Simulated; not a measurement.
# ZrGaNi2, LDA: a self-consistent calculation at fixed positions

Program: an electronic-structure code (development build), plane waves with its own PAW datasets. The cell is strained, with displaced atoms. It was generated, and needn't be a real material.

## Input

Lengths are in Å, energies in eV and positions fractional. Keys for the starting density, mixing and convergence are left out.

```yaml
crystal:
  lattice:
    - [0.096963, 3.011879, 3.181445]
    - [3.204969, 0.080505, 3.197903]
    - [3.178804, 3.002171, 0.106671]
  atoms:
    - { symbol: Zr, position: [0.517459, 0.462617, 0.524066] }
    - { symbol: Ga, position: [0.930019, 0.950214, 0.120748] }
    - { symbol: Ni, position: [0.24455, 0.224063, 0.237177] }
    - { symbol: Ni, position: [0.70937, 0.771312, 0.792265] }
kpoints:
  mp_grid: { grid: [5, 5, 5], shift: [0.0, 0.5, 0.0] }
magnetization:
  spin_polarized: false
scf:
  occupations: { method: fermi_dirac, width: 0.0302 }
  lower_state_search: "off"
hamiltonian:
  pseudopotentials: { kind: paw }
  xc: lda
basis:
  ecutwfc: 420
```

## Result

- Free energy: -19332.8432 eV per cell, -4833.2108 eV per atom (its zero depends on the PAW datasets)
- Energy extrapolated to zero smearing: -19332.8388 eV per cell
- Valence electrons: 61
- k-points at the start of the run: 63
- Spin: not polarised

Electrons near each atom are the smooth valence density's integral over a sphere (radii in Å: Zr 1.40, Ga 1.40, Ni 1.38). The spheres may overlap, only waves up to 11 Å⁻¹ are summed, and the values aren't ionic charges.

| Atom | Electrons |
|---|---|
| Zr 1 | 10.24 |
| Ga 2 | 12.32 |
| Ni 3 | 17.86 |
| Ni 4 | 17.84 |

Long-wave Fourier components of the smooth valence density, as the integral over the cell of the density times exp(-iG·r), in electrons:

| h k l | d, Å | Re | Im |
|---|---|---|---|
| 1 1 1 | 3.663 | -3.44 | -0.29 |
| 0 1 0 | 3.535 | 6.92 | 1.47 |
| 1 0 0 | 3.517 | -1.23 | 4.51 |
| 0 0 1 | 3.502 | 5.27 | -6.20 |
| 0 1 1 | 3.141 | -11.7 | -1.45 |
| 1 1 0 | 3.134 | -14.5 | 2.76 |
| 1 0 1 | 2.965 | -12.8 | -5.80 |
| 1 2 1 | 2.263 | 32.6 | 4.85 |
| 2 1 1 | 2.186 | 32.2 | 7.28 |
| 1 1 2 | 2.181 | 29.7 | -6.28 |
| 1 0 -1 | 2.177 | 27.2 | 12.0 |
| 1 -1 0 | 2.133 | 31.6 | 2.50 |
| 0 1 -1 | 2.123 | 28.5 | 9.97 |
| 1 2 2 | 1.921 | 13.4 | -3.23 |

This state isn't known to be the ground state. Spin polarisation was switched off, and a magnetic state may lie much lower.
